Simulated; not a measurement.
# NaAlCs2F6, r2SCAN: a self-consistent calculation at fixed positions

Program: an electronic-structure code (development build), plane waves with its own PAW datasets. The cell is a known structure type with other elements put in, at an estimated volume. It was generated, and needn't be a real material.

## Input

Lengths are in Å, energies in eV and positions fractional. Keys for the starting density, mixing and convergence are left out.

```yaml
crystal:
  lattice:
    - [0.0, 4.299731, 4.299731]
    - [4.299731, 0.0, 4.299731]
    - [4.299731, 4.299731, 0.0]
  atoms:
    - { symbol: Na, position: [0.5, 0.5, 0.5] }
    - { symbol: Al, position: [0.0, 0.0, 0.0] }
    - { symbol: Cs, position: [0.25, 0.25, 0.25] }
    - { symbol: Cs, position: [0.75, 0.75, 0.75] }
    - { symbol: F, position: [0.766, 0.234, 0.234] }
    - { symbol: F, position: [0.234, 0.766, 0.234] }
    - { symbol: F, position: [0.234, 0.766, 0.766] }
    - { symbol: F, position: [0.766, 0.234, 0.766] }
    - { symbol: F, position: [0.234, 0.234, 0.766] }
    - { symbol: F, position: [0.766, 0.766, 0.234] }
kpoints:
  mp_grid: { grid: [4, 4, 4], shift: [0.0, 0.0, 0.0] }
magnetization:
  spin_polarized: false
scf:
  occupations: { method: fermi_dirac }
  lower_state_search: "off"
hamiltonian:
  pseudopotentials: { kind: paw }
  xc: r2scan
basis:
  ecutwfc: 500
```

## Result

- Free energy: -18274.9802 eV per cell, -1827.4980 eV per atom (its zero depends on the PAW datasets)
- Energy extrapolated to zero smearing: -18274.9802 eV per cell
- Valence electrons: 72
- k-points at the start of the run: 8
- Spin: not polarised

Electrons near each atom are the smooth valence density's integral over a sphere (radii in Å: Na 1.40, Al 1.40, Cs 1.40, F 0.96). The spheres may overlap, only waves up to 11 Å⁻¹ are summed, and the values aren't ionic charges.

| Atom | Electrons |
|---|---|
| Na 1 | 8.41 |
| Al 2 | 2.42 |
| Cs 3 | 6.72 |
| Cs 4 | 6.72 |
| F 5 | 6.74 |
| F 6 | 6.74 |
| F 7 | 6.74 |
| F 8 | 6.74 |
| F 9 | 6.74 |
| F 10 | 6.74 |

Long-wave Fourier components of the smooth valence density, as its integral over the cell times exp(-iG·r), in electrons:

| h k l | d, Å | Re | Im |
|---|---|---|---|
| 0 0 1 | 4.965 | -2.52 | 0.00 |
| 0 1 0 | 4.965 | -2.52 | 0.00 |
| 1 0 0 | 4.965 | -2.52 | 0.00 |
| 1 1 1 | 4.965 | -2.52 | 0.00 |
| 0 1 1 | 4.300 | 11.2 | 0.00 |
| 1 0 1 | 4.300 | 11.2 | 0.00 |
| 1 1 0 | 4.300 | 11.2 | 0.00 |
| 1 2 1 | 3.040 | 2.46 | 0.00 |
| 2 1 1 | 3.040 | 2.46 | 0.00 |
| 0 1 -1 | 3.040 | 2.46 | 0.00 |
| 1 0 -1 | 3.040 | 2.46 | 0.00 |
| 1 1 2 | 3.040 | 2.46 | 0.00 |
| 1 -1 0 | 3.040 | 2.46 | 0.00 |
| 0 1 2 | 2.593 | -7.14 | 0.00 |

This state isn't known to be the ground state.
